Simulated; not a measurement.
# Cs2Cl6Pt, PBE: a self-consistent calculation at fixed positions

Program: an electronic-structure code (development build), plane waves with its own PAW datasets. The cell is a crystal's, with a point defect. It was generated, and needn't be a real material.

## Input

Lengths are in Å, energies in eV and positions fractional. Keys for the starting density, mixing and convergence are left out.

```yaml
crystal:
  lattice:
    - [-0.000693, 5.166427, 5.161686]
    - [5.167048, -9.9e-05, 5.161092]
    - [5.170921, 5.169706, -0.003971]
  atoms:
    - { symbol: Cs, position: [0.270983, 0.233557, 0.195775] }
    - { symbol: Cs, position: [0.748778, 0.761354, 0.737759] }
    - { symbol: Cl, position: [0.987845, 0.010717, 0.996071] }
    - { symbol: Pt, position: [0.769966, 0.230932, 0.262886] }
    - { symbol: Cl, position: [0.224584, 0.77924, 0.241918] }
    - { symbol: Cl, position: [0.229778, 0.765635, 0.780271] }
    - { symbol: Cl, position: [0.730758, 0.241584, 0.787245] }
    - { symbol: Cl, position: [0.266004, 0.238961, 0.759782] }
    - { symbol: Cl, position: [0.731511, 0.831543, 0.229214] }
kpoints:
  mp_grid: { grid: [3, 3, 3], shift: [0.0, 0.0, 0.0] }
magnetization:
  spin_polarized: false
scf:
  occupations: { method: fermi_dirac }
  lower_state_search: "off"
hamiltonian:
  pseudopotentials: { kind: paw }
  xc: pbe
basis:
  ecutwfc: 420
```

## Result

- Free energy: -30343.3533 eV per cell, -3371.4837 eV per atom (its zero depends on the PAW datasets)
- Energy extrapolated to zero smearing: -30343.2199 eV per cell
- Valence electrons: 78
- k-points at the start of the run: 14
- Spin: not polarised

Electrons near each atom are the smooth valence density's integral over a sphere (radii in Å: Cs 1.40, Cl 1.28, Pt 1.40). The spheres may overlap, only waves up to 11 Å⁻¹ are summed, and the values aren't ionic charges.

| Atom | Electrons |
|---|---|
| Cs 1 | 6.71 |
| Cs 2 | 6.69 |
| Cl 3 | 6.07 |
| Pt 4 | 16.61 |
| Cl 5 | 6.09 |
| Cl 6 | 6.15 |
| Cl 7 | 6.11 |
| Cl 8 | 6.09 |
| Cl 9 | 6.13 |

Long-wave Fourier components of the smooth valence density, as the integral over the cell of the density times exp(-iG·r), in electrons:

| h k l | d, Å | Re | Im |
|---|---|---|---|
| 0 0 1 | 5.971 | 10.0 | -9.32 |
| 1 0 0 | 5.965 | 6.42 | 9.99 |
| 0 1 0 | 5.965 | 13.9 | -10.9 |
| 1 1 1 | 5.964 | 4.86 | -10.1 |
| 0 1 1 | 5.169 | -4.73 | -5.67 |
| 1 0 1 | 5.168 | 13.6 | -4.72 |
| 1 1 0 | 5.163 | 14.3 | 3.83 |
| 1 1 2 | 3.656 | -5.12 | 6.37 |
| 1 0 -1 | 3.655 | -5.30 | -0.44 |
| 0 1 -1 | 3.654 | 12.7 | 2.76 |
| 1 -1 0 | 3.654 | -5.09 | 2.17 |
| 1 2 1 | 3.651 | -3.76 | 4.35 |
| 2 1 1 | 3.651 | 11.7 | -1.10 |
| 0 1 2 | 3.118 | 0.56 | 6.85 |

This state isn't known to be the ground state.
